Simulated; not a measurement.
# EuPd3B, PBE: a self-consistent calculation at fixed positions

Program: an electronic-structure code (development build), plane waves with its own PAW datasets. The cell is disordered. It was generated, and needn't be a real material.

## Input

Lengths are in Å, energies in eV and positions fractional. Keys for the starting density, mixing and convergence are left out.

```yaml
crystal:
  lattice:
    - [4.263856, -0.177216, -0.326037]
    - [-0.133347, 4.817155, 0.384614]
    - [0.160506, -0.69328, 4.015393]
  atoms:
    - { symbol: Eu, position: [0.048768, 0.001645, 0.985606] }
    - { symbol: Pd, position: [0.041462, 0.419975, 0.53094] }
    - { symbol: Pd, position: [0.671526, 0.497232, 0.063023] }
    - { symbol: Pd, position: [0.517591, 0.760182, 0.586596] }
    - { symbol: B, position: [0.580639, 0.214773, 0.614049] }
kpoints:
  mp_grid: { grid: [4, 4, 5], shift: [0.5, 0.5, 0.5] }
magnetization:
  spin_polarized: false
scf:
  occupations: { method: fermi_dirac }
  lower_state_search: "off"
hamiltonian:
  pseudopotentials: { kind: paw }
  xc: pbe
basis:
  ecutwfc: 420
```

## Result

- Free energy: -29835.4134 eV per cell, -5967.0827 eV per atom (its zero depends on the PAW datasets)
- Energy extrapolated to zero smearing: -29834.9697 eV per cell
- Valence electrons: 74
- k-points at the start of the run: 40
- Spin: not polarised

Electrons near each atom are the smooth valence density's integral over a sphere (radii in Å: Eu 1.40, Pd 1.40, B 1.15). The spheres may overlap, only waves up to 11 Å⁻¹ are summed, and the values aren't ionic charges.

| Atom | Electrons |
|---|---|
| Eu 1 | 14.82 |
| Pd 2 | 17.52 |
| Pd 3 | 17.55 |
| Pd 4 | 17.58 |
| B 5 | 2.64 |

Long-wave Fourier components of the smooth valence density, as its integral over the cell times exp(-iG·r), in electrons:

| h k l | d, Å | Re | Im |
|---|---|---|---|
| 0 1 0 | 4.799 | -13.6 | 5.20 |
| 1 0 0 | 4.265 | 2.85 | 7.80 |
| 0 0 1 | 4.058 | -2.28 | 6.97 |
| 1 -1 0 | 3.319 | 6.16 | 5.92 |
| 0 1 -1 | 3.254 | 12.8 | -8.19 |
| 1 1 0 | 3.072 | 1.84 | -26.6 |
| 1 0 -1 | 2.994 | 0.06 | 9.56 |
| 0 1 1 | 2.964 | 3.63 | 0.26 |
| 1 0 1 | 2.889 | 7.17 | 6.17 |
| 1 -1 1 | 2.618 | 10.3 | -28.8 |
| 1 1 -1 | 2.558 | 21.3 | 3.38 |
| 1 -1 -1 | 2.523 | 28.2 | -22.6 |
| 0 2 0 | 2.400 | 12.0 | 8.99 |
| 1 1 1 | 2.353 | 22.9 | -3.81 |

This state isn't known to be the ground state.
